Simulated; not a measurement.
# LaO6N3, HSE06: a self-consistent calculation at fixed positions

Program: an electronic-structure code (development build), plane waves with its own PAW datasets. The cell matches entry 2203238 of the Crystallography Open Database, at 0.970 times its volume per atom.

## Input

Lengths are in Å, energies in eV and positions fractional. Keys for the starting density, mixing and convergence are left out.

```yaml
crystal:
  lattice:
    - [5.258142, 3.035789, 1.351467]
    - [-5.258142, 3.035789, 1.351467]
    - [0.0, -6.071578, 1.351467]
  atoms:
    - { symbol: La, position: [0.2723, 0.2723, 0.2723] }
    - { symbol: O, position: [0.5591, 0.15312, 0.15308] }
    - { symbol: O, position: [0.15308, 0.5591, 0.15312] }
    - { symbol: O, position: [0.15312, 0.15308, 0.5591] }
    - { symbol: O, position: [0.6049, 0.86067, 0.86063] }
    - { symbol: O, position: [0.86063, 0.6049, 0.86067] }
    - { symbol: O, position: [0.86067, 0.86063, 0.6049] }
    - { symbol: "N", position: [0.4255, 0.88584, 0.88586] }
    - { symbol: "N", position: [0.88586, 0.4255, 0.88584] }
    - { symbol: "N", position: [0.88584, 0.88586, 0.4255] }
kpoints:
  mp_grid: { grid: [3, 3, 3], shift: [0, 0, 0] }
magnetization:
  spin_polarized: false
scf:
  occupations: { method: fermi_dirac, width: 0.0112 }
hamiltonian:
  pseudopotentials: { kind: paw }
  xc: hse06
basis:
  ecutwfc: 420
```

## Result

The hybrid ran on the mesh above. Its free energy and density were then corrected to a 5×5×5 mesh, by adding the change that a PBE run showed between the two meshes.

- Free energy: -10802.8387 eV per cell, -1080.2839 eV per atom (its zero depends on the PAW datasets)
- Valence electrons: 62
- k-points at the start of the run: 6
- Spin: not polarised

Electrons near each atom are the smooth valence density's integral over a sphere (radii in Å: La 1.40, O 0.95, N 1.02). The spheres may overlap, only waves up to 11 Å⁻¹ are summed, and the values aren't ionic charges.

| Atom | Electrons |
|---|---|
| La 1 | 8.10 |
| O 2 | 6.08 |
| O 3 | 6.08 |
| O 4 | 6.08 |
| O 5 | 6.04 |
| O 6 | 6.04 |
| O 7 | 6.04 |
| N 8 | 6.12 |
| N 9 | 6.12 |
| N 10 | 6.12 |

Long-wave Fourier components of the smooth valence density, as its integral over the cell times exp(-iG·r), in electrons:

| h k l | d, Å | Re | Im |
|---|---|---|---|
| 0 1 -1 | 5.258 | 4.88 | 0.00 |
| 1 -1 0 | 5.258 | 4.88 | 0.00 |
| 1 0 -1 | 5.258 | 4.88 | 0.00 |
| 0 1 0 | 3.704 | 4.77 | 2.15 |
| 1 0 0 | 3.704 | 4.77 | 2.15 |
| 0 0 1 | 3.704 | 4.77 | 2.15 |
| 1 -2 1 | 3.036 | -9.75 | 2.90 |
| 2 -1 -1 | 3.036 | -9.75 | -2.90 |
| 1 1 -2 | 3.036 | -9.75 | 2.90 |
| 1 1 -1 | 3.028 | -19.4 | 0.35 |
| 1 -1 1 | 3.028 | -19.4 | 0.35 |
| 1 -1 -1 | 3.028 | -19.4 | -0.35 |
| 0 2 -2 | 2.629 | 13.9 | -0.01 |
| 2 -2 0 | 2.629 | 13.9 | -0.01 |

This state isn't known to be the ground state.
